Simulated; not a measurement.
# Ag2Sn2, r2SCAN: a self-consistent calculation at fixed positions

Program: an electronic-structure code (development build), plane waves with its own PAW datasets. The cell is a known structure type with other elements put in, then strained and with its atoms displaced. It was generated, and needn't be a real material.

## Input

Lengths are in Å, energies in eV and positions fractional. Keys for the starting density, mixing and convergence are left out.

```yaml
crystal:
  lattice:
    - [4.652333, 0.012886, 0.054375]
    - [-2.315007, 4.007927, -0.079017]
    - [0.069887, -0.076922, 6.014951]
  atoms:
    - { symbol: Ag, position: [0.949146, 0.015672, 0.998877] }
    - { symbol: Ag, position: [0.033745, 0.003146, 0.494664] }
    - { symbol: Sn, position: [0.352467, 0.658199, 0.245985] }
    - { symbol: Sn, position: [0.669627, 0.371778, 0.743341] }
kpoints:
  mp_grid: { grid: [5, 5, 3], shift: [0.5, 0.0, 0.0] }
magnetization:
  spin_polarized: false
scf:
  occupations: { method: fermi_dirac, width: 0.0637 }
  lower_state_search: "off"
hamiltonian:
  pseudopotentials: { kind: paw }
  xc: r2scan
basis:
  ecutwfc: 500
```

## Result

- Free energy: -27284.1499 eV per cell, -6821.0375 eV per atom (its zero depends on the PAW datasets)
- Energy extrapolated to zero smearing: -27284.1369 eV per cell
- Valence electrons: 66
- k-points at the start of the run: 38
- Spin: not polarised

Electrons near each atom are the smooth valence density's integral over a sphere (radii in Å: Ag 1.40, Sn 1.40). The spheres may overlap, only waves up to 11 Å⁻¹ are summed, and the values aren't ionic charges.

| Atom | Electrons |
|---|---|
| Ag 1 | 17.99 |
| Ag 2 | 17.98 |
| Sn 3 | 12.05 |
| Sn 4 | 12.04 |

Long-wave Fourier components of the smooth valence density, as its integral over the cell times exp(-iG·r), in electrons:

| h k l | d, Å | Re | Im |
|---|---|---|---|
| 0 0 1 | 6.012 | -0.19 | -0.46 |
| 1 0 0 | 4.035 | 18.0 | 2.31 |
| 1 -1 0 | 4.014 | 21.9 | 3.05 |
| 0 1 0 | 4.013 | 17.5 | -0.59 |
| 1 -1 1 | 3.391 | 15.9 | 8.83 |
| 0 1 -1 | 3.378 | -13.8 | 1.04 |
| 1 0 1 | 3.362 | -15.3 | 7.35 |
| 1 0 -1 | 3.339 | 14.5 | 5.98 |
| 0 1 1 | 3.299 | 13.7 | -2.25 |
| 1 -1 -1 | 3.288 | -17.2 | 8.55 |
| 0 0 2 | 3.006 | 9.03 | -0.06 |
| 1 -1 2 | 2.445 | 24.2 | 3.44 |
| 0 1 -2 | 2.436 | 29.3 | -3.43 |
| 1 0 2 | 2.419 | 27.6 | 1.93 |

This state isn't known to be the ground state.
